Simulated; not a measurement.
# Sm2Ru5In9, r2SCAN: a self-consistent calculation at fixed positions

Program: an electronic-structure code (development build), plane waves with its own PAW datasets. The cell is a known structure type with other elements put in, at an estimated volume. It was generated, and needn't be a real material.

## Input

Lengths are in Å, energies in eV and positions fractional. Keys for the starting density, mixing and convergence are left out.

```yaml
crystal:
  lattice:
    - [0.0, 6.701013, 0.0]
    - [6.701013, 0.0, 0.0]
    - [3.350506, 3.350506, -7.349586]
  atoms:
    - { symbol: Sm, position: [0.5, 0.0, 0.0] }
    - { symbol: Sm, position: [0.0, 0.5, 0.0] }
    - { symbol: Ru, position: [0.1797, 0.1797, 0.6406] }
    - { symbol: Ru, position: [0.8203, 0.8203, 0.3594] }
    - { symbol: Ru, position: [0.75, 0.25, 0.5] }
    - { symbol: Ru, position: [0.25, 0.75, 0.5] }
    - { symbol: Ru, position: [0.5, 0.5, 0.0] }
    - { symbol: In, position: [0.4404, 0.4404, 0.6999] }
    - { symbol: In, position: [0.4404, 0.8597, 0.6999] }
    - { symbol: In, position: [0.8597, 0.8597, 0.6999] }
    - { symbol: In, position: [0.8597, 0.4404, 0.6999] }
    - { symbol: In, position: [0.5596, 0.1403, 0.3001] }
    - { symbol: In, position: [0.5596, 0.5596, 0.3001] }
    - { symbol: In, position: [0.1403, 0.5596, 0.3001] }
    - { symbol: In, position: [0.1403, 0.1403, 0.3001] }
    - { symbol: In, position: [0.0, 0.0, 0.0] }
kpoints:
  mp_grid: { grid: [3, 3, 3], shift: [0.0, 0.0, 0.5] }
magnetization:
  spin_polarized: false
scf:
  occupations: { method: fermi_dirac }
  lower_state_search: standard
hamiltonian:
  pseudopotentials: { kind: paw }
  xc: r2scan
basis:
  ecutwfc: 500
```

## Result

- Free energy: -96469.2695 eV per cell, -6029.3293 eV per atom (its zero depends on the PAW datasets)
- Energy extrapolated to zero smearing: -96469.0333 eV per cell
- Valence electrons: 229
- k-points at the start of the run: 14 (the crystal's symmetry wasn't imposed)
- Spin: not polarised

Electrons near each atom are the smooth valence density's integral over a sphere (radii in Å: Sm 1.40, Ru 1.40, In 1.40). The spheres may overlap, only waves up to 11 Å⁻¹ are summed, and the values aren't ionic charges.

| Atom | Electrons |
|---|---|
| Sm 1 | 13.69 |
| Sm 2 | 13.69 |
| Ru 3 | 14.97 |
| Ru 4 | 14.97 |
| Ru 5 | 15.06 |
| Ru 6 | 15.06 |
| Ru 7 | 14.93 |
| In 8 | 11.63 |
| In 9 | 11.63 |
| In 10 | 11.63 |
| In 11 | 11.63 |
| In 12 | 11.63 |
| In 13 | 11.63 |
| In 14 | 11.63 |
| In 15 | 11.63 |
| In 16 | 11.55 |

Long-wave Fourier components of the smooth valence density, as its integral over the cell times exp(-iG·r), in electrons:

| h k l | d, Å | Re | Im |
|---|---|---|---|
| 0 0 1 | 7.350 | -22.3 | 0.00 |
| 0 1 0 | 6.097 | -4.11 | 0.00 |
| 1 0 0 | 6.097 | -4.11 | 0.00 |
| 0 1 1 | 6.097 | -4.11 | 0.00 |
| 1 0 1 | 6.097 | -4.11 | 0.00 |
| 1 -1 0 | 4.738 | 4.18 | 0.00 |
| 1 1 1 | 4.738 | 4.18 | 0.00 |
| 1 1 0 | 3.982 | 6.94 | 0.00 |
| 1 -1 1 | 3.982 | 6.94 | 0.00 |
| 1 -1 -1 | 3.982 | 6.94 | 0.00 |
| 1 1 2 | 3.982 | 6.94 | 0.00 |
| 0 1 -1 | 3.955 | -8.18 | 0.00 |
| 1 0 -1 | 3.955 | -8.18 | 0.00 |
| 0 1 2 | 3.955 | -8.18 | 0.00 |

This state isn't known to be the ground state.
